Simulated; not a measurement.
# K2As2Fe2, r2SCAN: a self-consistent calculation at fixed positions

Program: an electronic-structure code (development build), plane waves with its own PAW datasets. The cell is a known structure type with other elements put in, then strained and with its atoms displaced. It was generated, and needn't be a real material.

## Input

Lengths are in Å, energies in eV and positions fractional. Keys for the starting density, mixing and convergence are left out.

```yaml
crystal:
  lattice:
    - [4.288831, -0.024845, 0.017471]
    - [-0.024845, 4.274898, 0.027438]
    - [0.031424, 0.04935, 7.639446]
  atoms:
    - { symbol: K, position: [0.982392, 0.506064, 0.653067] }
    - { symbol: K, position: [0.492733, 0.01318, 0.362975] }
    - { symbol: As, position: [0.939057, 0.503205, 0.191273] }
    - { symbol: As, position: [0.474913, 0.948687, 0.815257] }
    - { symbol: Fe, position: [0.993048, 0.963458, 0.00461] }
    - { symbol: Fe, position: [0.519565, 0.462873, 0.006787] }
kpoints:
  mp_grid: { grid: [4, 4, 3], shift: [0.0, 0.0, 0.0] }
magnetization:
  spin_polarized: false
scf:
  occupations: { method: fermi_dirac, width: 0.0683 }
  lower_state_search: "off"
hamiltonian:
  pseudopotentials: { kind: paw }
  xc: r2scan
basis:
  ecutwfc: 500
```

## Result

- Free energy: -21784.6955 eV per cell, -3630.7826 eV per atom (its zero depends on the PAW datasets)
- Energy extrapolated to zero smearing: -21784.6664 eV per cell
- Valence electrons: 80
- k-points at the start of the run: 26
- Spin: not polarised

Electrons near each atom are the smooth valence density's integral over a sphere (radii in Å: K 1.40, As 1.40, Fe 1.40). The spheres may overlap, only waves up to 11 Å⁻¹ are summed, and the values aren't ionic charges.

| Atom | Electrons |
|---|---|
| K 1 | 7.89 |
| K 2 | 7.88 |
| As 3 | 14.19 |
| As 4 | 14.12 |
| Fe 5 | 15.43 |
| Fe 6 | 15.48 |

Long-wave Fourier components of the smooth valence density, as its integral over the cell times exp(-iG·r), in electrons:

| h k l | d, Å | Re | Im |
|---|---|---|---|
| 0 0 1 | 7.639 | 31.2 | -0.81 |
| 1 0 0 | 4.288 | -0.68 | 5.32 |
| 0 1 0 | 4.274 | -0.64 | 3.78 |
| 0 0 2 | 3.819 | 5.90 | -0.85 |
| 1 0 1 | 3.753 | 4.89 | -8.01 |
| 0 1 1 | 3.751 | -4.00 | 13.1 |
| 1 0 -1 | 3.726 | -5.05 | 13.5 |
| 0 1 -1 | 3.710 | 3.47 | -9.75 |
| 1 -1 0 | 3.045 | -7.46 | -9.96 |
| 1 1 0 | 3.010 | -6.13 | -4.14 |
| 0 1 2 | 2.867 | 0.25 | 20.5 |
| 1 0 2 | 2.864 | 3.47 | -21.9 |
| 1 0 -2 | 2.841 | -5.33 | 21.9 |
| 1 -1 -1 | 2.832 | 25.2 | -4.37 |

This state isn't known to be the ground state.
